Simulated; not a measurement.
# NaBa2ReO5, r2SCAN: a self-consistent calculation at fixed positions

Program: an electronic-structure code (development build), plane waves with its own PAW datasets. The cell is a crystal's, with a point defect. It was generated, and needn't be a real material.

## Input

Lengths are in Å, energies in eV and positions fractional. Keys for the starting density, mixing and convergence are left out.

```yaml
crystal:
  lattice:
    - [-0.118433, 4.16789, 4.107875]
    - [4.066856, -0.069522, 4.058965]
    - [3.963767, 4.015891, 0.033566]
  atoms:
    - { symbol: Na, position: [0.5275, 0.51946, 0.478946] }
    - { symbol: Ba, position: [0.221802, 0.241205, 0.268139] }
    - { symbol: Ba, position: [0.738339, 0.735461, 0.75706] }
    - { symbol: Re, position: [0.019993, 0.983271, 0.994251] }
    - { symbol: O, position: [0.760962, 0.22114, 0.240821] }
    - { symbol: O, position: [0.211646, 0.783271, 0.216947] }
    - { symbol: O, position: [0.759433, 0.244072, 0.737926] }
    - { symbol: O, position: [0.230494, 0.198362, 0.783844] }
    - { symbol: O, position: [0.782113, 0.762432, 0.227547] }
kpoints:
  mp_grid: { grid: [4, 4, 4], shift: [0.5, 0.5, 0.0] }
magnetization:
  spin_polarized: false
scf:
  occupations: { method: cold, width: 0.2525 }
  lower_state_search: "off"
hamiltonian:
  pseudopotentials: { kind: paw }
  xc: r2scan
basis:
  ecutwfc: 500
```

## Result

- Free energy: -27146.7782 eV per cell, -3016.3087 eV per atom (its zero depends on the PAW datasets)
- Energy extrapolated to zero smearing: -27146.7831 eV per cell
- Valence electrons: 74
- k-points at the start of the run: 32
- Spin: not polarised

Electrons near each atom are the smooth valence density's integral over a sphere (radii in Å: Na 1.40, Ba 1.40, Re 1.40, O 0.95). The spheres may overlap, only waves up to 11 Å⁻¹ are summed, and the values aren't ionic charges.

| Atom | Electrons |
|---|---|
| Na 1 | 8.85 |
| Ba 2 | 7.40 |
| Ba 3 | 7.38 |
| Re 4 | 15.20 |
| O 5 | 5.69 |
| O 6 | 5.90 |
| O 7 | 5.68 |
| O 8 | 5.86 |
| O 9 | 5.79 |

Long-wave Fourier components of the smooth valence density, as its integral over the cell times exp(-iG·r), in electrons:

| h k l | d, Å | Re | Im |
|---|---|---|---|
| 1 0 0 | 4.843 | 8.05 | 5.79 |
| 0 1 0 | 4.767 | 7.78 | -3.23 |
| 1 1 1 | 4.661 | 7.39 | -3.39 |
| 0 0 1 | 4.610 | 5.88 | -5.83 |
| 1 0 1 | 4.122 | 12.8 | -4.88 |
| 0 1 1 | 4.070 | 22.6 | 1.98 |
| 1 1 0 | 4.066 | 13.1 | -4.61 |
| 1 -1 0 | 2.977 | 17.0 | -3.86 |
| 2 1 1 | 2.924 | 8.02 | -3.03 |
| 1 0 -1 | 2.881 | 16.0 | -1.90 |
| 1 2 1 | 2.872 | 16.6 | -2.04 |
| 0 1 -1 | 2.866 | 8.12 | 0.98 |
| 1 1 2 | 2.821 | 16.0 | -2.90 |
| 2 0 1 | 2.532 | -1.00 | 2.67 |

This state isn't known to be the ground state.
